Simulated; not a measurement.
# NiO, PBEsol +U with spin-orbit coupling: a self-consistent calculation at fixed positions

Program: an electronic-structure code (development build), plane waves with its own PAW datasets. The cell matches entry 4320499 of the Crystallography Open Database, at 0.996 times its volume per atom.

## Input

Lengths are in Å, energies in eV and positions fractional. Keys for the starting density, mixing and convergence are left out.

```yaml
crystal:
  lattice:
    - [0.0, 2.094907, 2.094907]
    - [2.094907, 0.0, 2.094907]
    - [2.094907, 2.094907, 0.0]
  atoms:
    - { symbol: Ni, position: [0.0, 0.0, 0.0], spin: 2, spin_axis: [0.0, 0.70711, 0.70711] }
    - { symbol: O, position: [0.5, 0.5, 0.5] }
kpoints:
  mp_grid: { grid: [7, 7, 7], shift: [0.0, 0.0, 0.0] }
magnetization:
  noncollinear: true
  spin_orbit: true
scf:
  occupations: { method: fermi_dirac, width: 0.0989 }
hamiltonian:
  pseudopotentials: { kind: paw_fr }
  xc: pbesol
  hubbard:
    projectors: all-electron-ortho-atomic
    sites: [{ species: Ni, l: d, u_eff: 1.56 }]
basis:
  ecutwfc: 420
```

## Result

- Free energy: -6364.2076 eV per cell, -3182.1038 eV per atom (its zero depends on the PAW datasets)
- Energy extrapolated to zero smearing: -6364.2017 eV per cell
- Valence electrons: 24
- k-points at the start of the run: 64
- Spin: spinor wavefunctions
- Total spin moment of the cell: about (0.0, 1.4, 1.4) μB

Electrons near each atom are the smooth valence density's integral over a sphere (radii in Å: Ni 1.38, O 0.95). The spheres may overlap, only waves up to 11 Å⁻¹ are summed, and the values aren't ionic charges. The spin moments are the program's own, under a smooth weight round each atom that overlaps its neighbours', so an atom can show some of a neighbour's spin and they needn't add up to the total.

| Atom | Electrons | Spin moment (x, y, z), μB |
|---|---|---|
| Ni 1 | 17.64 | 0.00, 1.14, 1.14 |
| O 2 | 5.66 | 0.00, 0.36, 0.36 |

Eigenvalues of the Hubbard occupation matrices (spin and orbital together):

- Ni 1 3d: 0.21 0.21 0.99 0.99 0.99 0.99 0.99 1.00 1.00 1.00

Long-wave Fourier components of the smooth valence density, as its integral over the cell times exp(-iG·r), in electrons:

| h k l | d, Å | Re | Im |
|---|---|---|---|
| 0 0 1 | 2.419 | 8.27 | 0.00 |
| 0 1 0 | 2.419 | 8.27 | 0.00 |
| 1 0 0 | 2.419 | 8.27 | 0.00 |
| 1 1 1 | 2.419 | 8.27 | 0.00 |
| 0 1 1 | 2.095 | 14.0 | 0.00 |
| 1 0 1 | 2.095 | 14.0 | 0.00 |
| 1 1 0 | 2.095 | 14.0 | 0.00 |
| 0 1 -1 | 1.481 | 9.48 | 0.00 |
| 1 0 -1 | 1.481 | 9.48 | 0.00 |
| 1 1 2 | 1.481 | 9.48 | 0.00 |
| 1 2 1 | 1.481 | 9.48 | 0.00 |
| 1 -1 0 | 1.481 | 9.48 | 0.00 |
| 2 1 1 | 1.481 | 9.48 | 0.00 |
| 0 1 2 | 1.263 | 5.02 | 0.00 |

This state isn't known to be the ground state.
